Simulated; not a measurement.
# Tl4Br4SiRh3Ce, r2SCAN: a self-consistent calculation at fixed positions

Program: an electronic-structure code (development build), plane waves with its own PAW datasets. The cell is a stack of two films. It was generated, and needn't be a real material.

## Input

Lengths are in Å, energies in eV and positions fractional. Keys for the starting density, mixing and convergence are left out.

```yaml
crystal:
  lattice:
    - [4.215637, -0.151638, 0.130031]
    - [-0.181456, 5.13072, -0.106506]
    - [0.506011, -0.346355, 16.832575]
  atoms:
    - { symbol: Tl, position: [0.92957, 0.953918, 0.083356] }
    - { symbol: Tl, position: [0.939236, 0.420912, 0.28025] }
    - { symbol: Tl, position: [0.958035, 0.968267, 0.459609] }
    - { symbol: Tl, position: [0.971653, 0.444905, 0.648229] }
    - { symbol: Br, position: [0.438117, 0.432807, 0.096242] }
    - { symbol: Br, position: [0.462181, 0.935129, 0.281821] }
    - { symbol: Br, position: [0.473663, 0.452515, 0.462593] }
    - { symbol: Br, position: [0.445868, 0.943862, 0.638291] }
    - { symbol: Si, position: [0.836284, 0.399132, 0.80446] }
    - { symbol: Rh, position: [0.824241, 0.891433, 0.803309] }
    - { symbol: Rh, position: [0.802346, 0.398468, 0.926736] }
    - { symbol: Rh, position: [0.309828, 0.418574, 0.798712] }
    - { symbol: Ce, position: [0.31373, 0.921671, 0.91561] }
kpoints:
  mp_grid: { grid: [4, 4, 1], shift: [0.0, 0.5, 0.0] }
magnetization:
  spin_polarized: false
scf:
  occupations: { method: fermi_dirac, width: 0.1102 }
  lower_state_search: standard
hamiltonian:
  pseudopotentials: { kind: paw }
  xc: r2scan
total_charge: -1
basis:
  ecutwfc: 500
```

## Result

- Free energy: -83477.3193 eV per cell, -6421.3323 eV per atom (its zero depends on the PAW datasets)
- Energy extrapolated to zero smearing: -83477.1428 eV per cell
- Valence electrons: 148
- k-points at the start of the run: 8
- Spin: not polarised

Electrons near each atom are the smooth valence density's integral over a sphere (radii in Å: Tl 1.40, Br 1.40, Si 1.40, Rh 1.40, Ce 1.40). The spheres may overlap, only waves up to 11 Å⁻¹ are summed, and the values aren't ionic charges.

| Atom | Electrons |
|---|---|
| Tl 1 | 11.22 |
| Tl 2 | 11.15 |
| Tl 3 | 11.15 |
| Tl 4 | 11.26 |
| Br 5 | 6.06 |
| Br 6 | 6.09 |
| Br 7 | 6.09 |
| Br 8 | 6.07 |
| Si 9 | 5.08 |
| Rh 10 | 16.18 |
| Rh 11 | 16.37 |
| Rh 12 | 16.65 |
| Ce 13 | 9.32 |

Long-wave Fourier components of the smooth valence density, as its integral over the cell times exp(-iG·r), in electrons:

| h k l | d, Å | Re | Im |
|---|---|---|---|
| 0 0 1 | 16.800 | 18.8 | 30.0 |
| 0 0 2 | 8.400 | -10.7 | 24.8 |
| 0 0 3 | 5.600 | -13.9 | -1.81 |
| 0 1 0 | 5.118 | -6.67 | -7.35 |
| 0 1 -1 | 4.949 | -2.42 | 5.86 |
| 0 1 1 | 4.845 | -1.38 | -10.4 |
| 0 1 -2 | 4.447 | 9.28 | 3.68 |
| 0 1 2 | 4.298 | 14.0 | -2.53 |
| 1 0 0 | 4.202 | 20.9 | 13.7 |
| 0 0 4 | 4.200 | -2.20 | -11.3 |
| 1 0 1 | 4.134 | -1.16 | 6.19 |
| 1 0 -1 | 4.021 | -1.29 | 6.87 |
| 0 1 -3 | 3.852 | -16.5 | 8.83 |
| 1 0 2 | 3.850 | -4.90 | 3.21 |

This state isn't known to be the ground state.
